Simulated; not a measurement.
# Ba4Sb2, a composed functional: a self-consistent calculation at fixed positions

Program: an electronic-structure code (development build), plane waves with its own PAW datasets. The cell is a known structure type with other elements put in, at an estimated volume. It was generated, and needn't be a real material.

## Input

Lengths are in Å, energies in eV and positions fractional. Keys for the starting density, mixing and convergence are left out.

```yaml
crystal:
  lattice:
    - [0.0, 5.192401, 0.0]
    - [5.192401, 0.0, 0.0]
    - [2.5962, 2.5962, -8.785583]
  atoms:
    - { symbol: Ba, position: [0.5, 0.0, 0.0] }
    - { symbol: Ba, position: [0.0, 0.5, 0.0] }
    - { symbol: Ba, position: [0.325, 0.325, 0.35] }
    - { symbol: Ba, position: [0.675, 0.675, 0.65] }
    - { symbol: Sb, position: [0.136, 0.136, 0.728] }
    - { symbol: Sb, position: [0.864, 0.864, 0.272] }
kpoints:
  mp_grid: { grid: [4, 4, 2], shift: [0.0, 0.0, 0.5] }
magnetization:
  spin_polarized: false
scf:
  occupations: { method: fermi_dirac }
  lower_state_search: "off"
hamiltonian:
  pseudopotentials: { kind: paw }
  xc: { exchange: r2scan, correlation: pbe }
basis:
  ecutwfc: 500
```

## Result

- Free energy: -36859.3908 eV per cell, -6143.2318 eV per atom (its zero depends on the PAW datasets)
- Energy extrapolated to zero smearing: -36859.3392 eV per cell
- Valence electrons: 70
- k-points at the start of the run: 10
- Spin: not polarised

Electrons near each atom are the smooth valence density's integral over a sphere (radii in Å: Ba 1.40, Sb 1.40). The spheres may overlap, only waves up to 11 Å⁻¹ are summed, and the values aren't ionic charges.

| Atom | Electrons |
|---|---|
| Ba 1 | 7.43 |
| Ba 2 | 7.43 |
| Ba 3 | 7.36 |
| Ba 4 | 7.36 |
| Sb 5 | 13.22 |
| Sb 6 | 13.22 |

Long-wave Fourier components of the smooth valence density, as its integral over the cell times exp(-iG·r), in electrons:

| h k l | d, Å | Re | Im |
|---|---|---|---|
| 0 0 1 | 8.786 | 3.27 | 0.00 |
| 0 1 0 | 4.979 | 10.3 | 0.00 |
| 1 0 0 | 4.979 | 10.3 | 0.00 |
| 0 1 1 | 4.979 | 10.3 | 0.00 |
| 1 0 1 | 4.979 | 10.3 | 0.00 |
| 0 0 2 | 4.393 | -14.4 | 0.00 |
| 1 0 -1 | 3.885 | -8.49 | 0.00 |
| 0 1 2 | 3.885 | -8.49 | 0.00 |
| 0 1 -1 | 3.885 | -8.49 | 0.00 |
| 1 0 2 | 3.885 | -8.49 | 0.00 |
| 1 1 1 | 3.672 | 21.1 | 0.00 |
| 1 -1 0 | 3.672 | 21.1 | 0.00 |
| 1 1 0 | 3.388 | -15.7 | 0.00 |
| 1 1 2 | 3.388 | -15.7 | 0.00 |

This state isn't known to be the ground state.
